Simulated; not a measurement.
# RhI3, a composed functional: a self-consistent calculation at fixed positions

Program: an electronic-structure code (development build), plane waves with its own PAW datasets. The system is an isolated atom, molecule or cluster in a periodic box.

## Input

Lengths are in Å, energies in eV and positions fractional. Keys for the starting density, mixing and convergence are left out.

```yaml
crystal:
  lattice:
    - [13.098983, 0.0, 0.0]
    - [0.0, 12.565218, 0.0]
    - [0.0, 0.0, 14.036122]
  atoms:
    - { symbol: Rh, position: [0.408962641, 0.571077425, 0.537463195] }
    - { symbol: I, position: [0.627318763, 0.611487419, 0.553102183] }
    - { symbol: I, position: [0.377339089, 0.388512581, 0.652201288] }
    - { symbol: I, position: [0.372681237, 0.509731074, 0.347798712] }
kpoints:
  mp_grid: { grid: [1, 1, 1], shift: [0.0, 0.0, 0.0] }
magnetization:
  spin_polarized: false
scf:
  occupations: { method: fermi_dirac, width: 0.0715 }
  lower_state_search: "off"
hamiltonian:
  pseudopotentials: { kind: paw }
  xc: { exchange: r2scan, correlation: pbe }
basis:
  ecutwfc: 500
```

## Result

- Free energy: -28994.2920 eV per cell, -7248.5730 eV per atom (its zero depends on the PAW datasets)
- Energy extrapolated to zero smearing: -28994.2833 eV per cell
- Valence electrons: 68
- k-points at the start of the run: 1
- Spin: not polarised

Electrons near each atom are the smooth valence density's integral over a sphere (radii in Å: Rh 1.40, I 1.40). The spheres may overlap, only waves up to 11 Å⁻¹ are summed, and the values aren't ionic charges.

| Atom | Electrons |
|---|---|
| Rh 1 | 15.63 |
| I 2 | 14.96 |
| I 3 | 14.97 |
| I 4 | 14.97 |

Long-wave Fourier components of the smooth valence density, as its integral over the cell times exp(-iG·r), in electrons:

| h k l | d, Å | Re | Im |
|---|---|---|---|
| 0 0 1 | 14.036 | -50.8 | 9.22 |
| 1 0 0 | 13.099 | -48.6 | -20.3 |
| 0 1 0 | 12.565 | -56.4 | 7.99 |
| 1 0 1 | 9.577 | 34.7 | 3.54 |
| 1 0 -1 | 9.577 | 38.8 | 17.7 |
| 0 1 1 | 9.362 | 46.1 | -15.3 |
| 0 1 -1 | 9.362 | 37.6 | -6.60 |
| 1 1 0 | 9.068 | 30.3 | 12.6 |
| 1 -1 0 | 9.068 | 50.5 | 25.1 |
| 1 1 1 | 7.617 | -23.0 | -6.36 |
| 1 1 -1 | 7.617 | -24.0 | 1.90 |
| 1 -1 1 | 7.617 | -31.2 | -7.41 |
| 1 -1 -1 | 7.617 | -43.4 | -30.1 |
| 0 0 2 | 7.018 | 15.4 | -16.2 |

This state isn't known to be the ground state.
